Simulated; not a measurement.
# Au3Tb3Ge3, r2SCAN: a self-consistent calculation at fixed positions

Program: an electronic-structure code (development build), plane waves with its own PAW datasets. The cell is a known structure type with other elements put in, then strained and with its atoms displaced. It was generated, and needn't be a real material.

## Input

Lengths are in Å, energies in eV and positions fractional. Keys for the starting density, mixing and convergence are left out.

```yaml
crystal:
  lattice:
    - [3.256324, 6.010002, 0.010294]
    - [-3.503898, 6.152939, -0.125271]
    - [0.080085, -0.039215, 4.166907]
  atoms:
    - { symbol: Au, position: [0.011164, 0.974173, 0.987822] }
    - { symbol: Au, position: [0.354577, 0.321298, 0.514706] }
    - { symbol: Au, position: [0.677779, 0.63139, 0.489447] }
    - { symbol: Tb, position: [0.589465, 0.422742, 0.029933] }
    - { symbol: Tb, position: [0.400941, 0.029092, 0.99723] }
    - { symbol: Tb, position: [0.012879, 0.584492, 0.982068] }
    - { symbol: Ge, position: [0.223123, 0.765695, 0.506704] }
    - { symbol: Ge, position: [0.777669, 0.969885, 0.473466] }
    - { symbol: Ge, position: [0.989095, 0.256591, 0.493694] }
kpoints:
  mp_grid: { grid: [3, 3, 4], shift: [0.5, 0.5, 0.5] }
magnetization:
  spin_polarized: false
scf:
  occupations: { method: fermi_dirac, width: 0.016 }
hamiltonian:
  pseudopotentials: { kind: paw }
  xc: r2scan
basis:
  ecutwfc: 500
```

## Result

- Free energy: -82257.3857 eV per cell, -9139.7095 eV per atom (its zero depends on the PAW datasets)
- Energy extrapolated to zero smearing: -82257.3821 eV per cell
- Valence electrons: 156
- k-points at the start of the run: 18
- Spin: not polarised

Electrons near each atom are the smooth valence density's integral over a sphere (radii in Å: Au 1.40, Tb 1.40, Ge 1.40). The spheres may overlap, only waves up to 11 Å⁻¹ are summed, and the values aren't ionic charges.

| Atom | Electrons |
|---|---|
| Au 1 | 18.25 |
| Au 2 | 18.18 |
| Au 3 | 18.22 |
| Tb 4 | 16.97 |
| Tb 5 | 16.91 |
| Tb 6 | 16.99 |
| Ge 7 | 13.22 |
| Ge 8 | 13.15 |
| Ge 9 | 13.19 |

Long-wave Fourier components of the smooth valence density, as its integral over the cell times exp(-iG·r), in electrons:

| h k l | d, Å | Re | Im |
|---|---|---|---|
| 1 1 0 | 6.077 | 3.78 | 2.97 |
| 0 1 0 | 6.008 | -1.62 | -0.14 |
| 1 0 0 | 5.802 | 5.05 | -0.67 |
| 0 0 1 | 4.164 | -5.97 | -1.18 |
| 1 2 0 | 3.538 | 7.05 | 9.20 |
| 0 1 -1 | 3.494 | 8.02 | 0.11 |
| 1 1 -1 | 3.463 | 5.28 | 4.60 |
| 1 0 1 | 3.424 | 9.89 | -1.39 |
| 2 1 0 | 3.413 | 18.1 | 6.87 |
| 1 1 1 | 3.407 | 1.97 | -0.51 |
| 1 -1 0 | 3.376 | 16.4 | -17.7 |
| 0 1 1 | 3.355 | 6.26 | 1.09 |
| 1 0 -1 | 3.344 | -1.18 | -7.82 |
| 2 2 0 | 3.038 | 8.83 | -2.61 |

This state isn't known to be the ground state.
